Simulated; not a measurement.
# Pd2Rb2Cl5Br, r2SCAN: a self-consistent calculation at fixed positions

Program: an electronic-structure code (development build), plane waves with its own PAW datasets. The cell is a crystal's, with a point defect. It was generated, and needn't be a real material.

## Input

Lengths are in Å, energies in eV and positions fractional. Keys for the starting density, mixing and convergence are left out.

```yaml
crystal:
  lattice:
    - [-0.027726, 7.564047, 0.019851]
    - [7.387603, -0.027726, -0.037511]
    - [3.707157, 3.753756, -5.438895]
  atoms:
    - { symbol: Pd, position: [0.064877, 0.008372, 0.959835] }
    - { symbol: Pd, position: [0.53621, 0.516087, 0.964303] }
    - { symbol: Rb, position: [0.807747, 0.281516, 0.435013] }
    - { symbol: Rb, position: [0.262912, 0.737909, 0.507585] }
    - { symbol: Cl, position: [0.278877, 0.337732, 0.409838] }
    - { symbol: Cl, position: [0.67898, 0.723644, 0.56387] }
    - { symbol: Br, position: [0.220374, 0.230287, 0.042673] }
    - { symbol: Cl, position: [0.233226, 0.792999, 0.964652] }
    - { symbol: Cl, position: [0.793465, 0.816883, 0.972566] }
    - { symbol: Cl, position: [0.779007, 0.210071, 0.977789] }
kpoints:
  mp_grid: { grid: [3, 3, 4], shift: [0.0, 0.0, 0.0] }
magnetization:
  spin_polarized: false
scf:
  occupations: { method: fermi_dirac, width: 0.0263 }
  lower_state_search: "off"
hamiltonian:
  pseudopotentials: { kind: paw }
  xc: r2scan
total_charge: -2
basis:
  ecutwfc: 500
```

## Result

- Free energy: -28739.9651 eV per cell, -2873.9965 eV per atom (its zero depends on the PAW datasets)
- Energy extrapolated to zero smearing: -28739.9644 eV per cell
- Valence electrons: 98
- k-points at the start of the run: 19
- Spin: not polarised

Electrons near each atom are the smooth valence density's integral over a sphere (radii in Å: Pd 1.40, Rb 1.40, Cl 1.28, Br 1.40). The spheres may overlap, only waves up to 11 Å⁻¹ are summed, and the values aren't ionic charges.

| Atom | Electrons |
|---|---|
| Pd 1 | 17.63 |
| Pd 2 | 17.35 |
| Rb 3 | 7.46 |
| Rb 4 | 7.46 |
| Cl 5 | 6.28 |
| Cl 6 | 6.37 |
| Br 7 | 6.22 |
| Cl 8 | 6.54 |
| Cl 9 | 6.27 |
| Cl 10 | 6.24 |

Long-wave Fourier components of the smooth valence density, as its integral over the cell times exp(-iG·r), in electrons:

| h k l | d, Å | Re | Im |
|---|---|---|---|
| 1 0 0 | 6.222 | 1.70 | -3.53 |
| 1 0 1 | 6.191 | 1.30 | -2.30 |
| 0 1 1 | 6.137 | 0.19 | 1.81 |
| 0 1 0 | 6.080 | 0.16 | 1.50 |
| 0 0 1 | 5.430 | 29.6 | 5.80 |
| 1 -1 0 | 5.304 | 28.3 | -0.02 |
| 1 1 1 | 5.266 | 29.7 | 0.91 |
| 1 -1 -1 | 3.815 | 25.5 | -15.0 |
| 1 1 2 | 3.787 | 29.0 | 7.40 |
| 2 0 1 | 3.782 | 26.4 | -9.68 |
| 1 -1 1 | 3.774 | 29.9 | -3.76 |
| 1 1 0 | 3.773 | 29.1 | -11.6 |
| 0 2 1 | 3.694 | 29.9 | 1.80 |
| 1 0 -1 | 3.272 | 5.06 | -0.06 |

This state isn't known to be the ground state.
